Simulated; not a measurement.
# Rb2Lu2S4ScAs, r2SCAN: a self-consistent calculation at fixed positions

Program: an electronic-structure code (development build), plane waves with its own PAW datasets. The cell is a stack of two films. It was generated, and needn't be a real material.

## Input

Lengths are in Å, energies in eV and positions fractional. Keys for the starting density, mixing and convergence are left out.

```yaml
crystal:
  lattice:
    - [3.991405, 0.008818, 0.011737]
    - [2.003338, 3.435513, 0.042095]
    - [0.05817, 0.207322, 20.386079]
  atoms:
    - { symbol: Rb, position: [0.989236, 0.982721, 0.065006] }
    - { symbol: Rb, position: [0.771204, 0.625184, 0.453251] }
    - { symbol: Lu, position: [0.345753, 0.265379, 0.260798] }
    - { symbol: Lu, position: [0.069754, 0.861407, 0.651562] }
    - { symbol: S, position: [0.076709, 0.884981, 0.320735] }
    - { symbol: S, position: [0.716975, 0.554468, 0.7475] }
    - { symbol: S, position: [0.646056, 0.583336, 0.200137] }
    - { symbol: S, position: [0.373905, 0.213538, 0.60182] }
    - { symbol: Sc, position: [0.910523, 0.097877, 0.8619] }
    - { symbol: As, position: [0.682133, 0.822124, 0.941189] }
kpoints:
  mp_grid: { grid: [5, 5, 1], shift: [0.0, 0.0, 0.0] }
magnetization:
  spin_polarized: false
scf:
  occupations: { method: fermi_dirac }
  lower_state_search: "off"
hamiltonian:
  pseudopotentials: { kind: paw }
  xc: r2scan
basis:
  ecutwfc: 500
```

## Result

- Free energy: -46687.1236 eV per cell, -4668.7124 eV per atom (its zero depends on the PAW datasets)
- Energy extrapolated to zero smearing: -46687.0964 eV per cell
- Valence electrons: 118
- k-points at the start of the run: 13
- Spin: not polarised

Electrons near each atom are the smooth valence density's integral over a sphere (radii in Å: Rb 1.40, Lu 1.40, S 1.32, Sc 1.40, As 1.40). The spheres may overlap, only waves up to 11 Å⁻¹ are summed, and the values aren't ionic charges.

| Atom | Electrons |
|---|---|
| Rb 1 | 7.49 |
| Rb 2 | 7.46 |
| Lu 3 | 23.03 |
| Lu 4 | 22.88 |
| S 5 | 5.52 |
| S 6 | 5.26 |
| S 7 | 5.51 |
| S 8 | 5.58 |
| Sc 9 | 9.42 |
| As 10 | 14.16 |

Long-wave Fourier components of the smooth valence density, as its integral over the cell times exp(-iG·r), in electrons:

| h k l | d, Å | Re | Im |
|---|---|---|---|
| 0 0 1 | 20.383 | -0.98 | 1.52 |
| 0 0 2 | 10.191 | -22.4 | -5.34 |
| 0 0 3 | 6.794 | 25.3 | 37.4 |
| 0 0 4 | 5.096 | 0.20 | 14.9 |
| 0 0 5 | 4.077 | -12.4 | -38.2 |
| 1 1 0 | 3.457 | -0.20 | 13.3 |
| 1 0 0 | 3.443 | 11.0 | -2.06 |
| 0 1 0 | 3.430 | 19.2 | 7.38 |
| 1 1 1 | 3.417 | -0.44 | 18.3 |
| 1 1 -1 | 3.399 | -10.4 | -26.8 |
| 1 0 -1 | 3.398 | 8.77 | -5.46 |
| 0 0 6 | 3.397 | -11.3 | 21.4 |
| 0 1 1 | 3.394 | -17.9 | 13.4 |
| 1 0 1 | 3.392 | -19.9 | 38.1 |

This state isn't known to be the ground state.
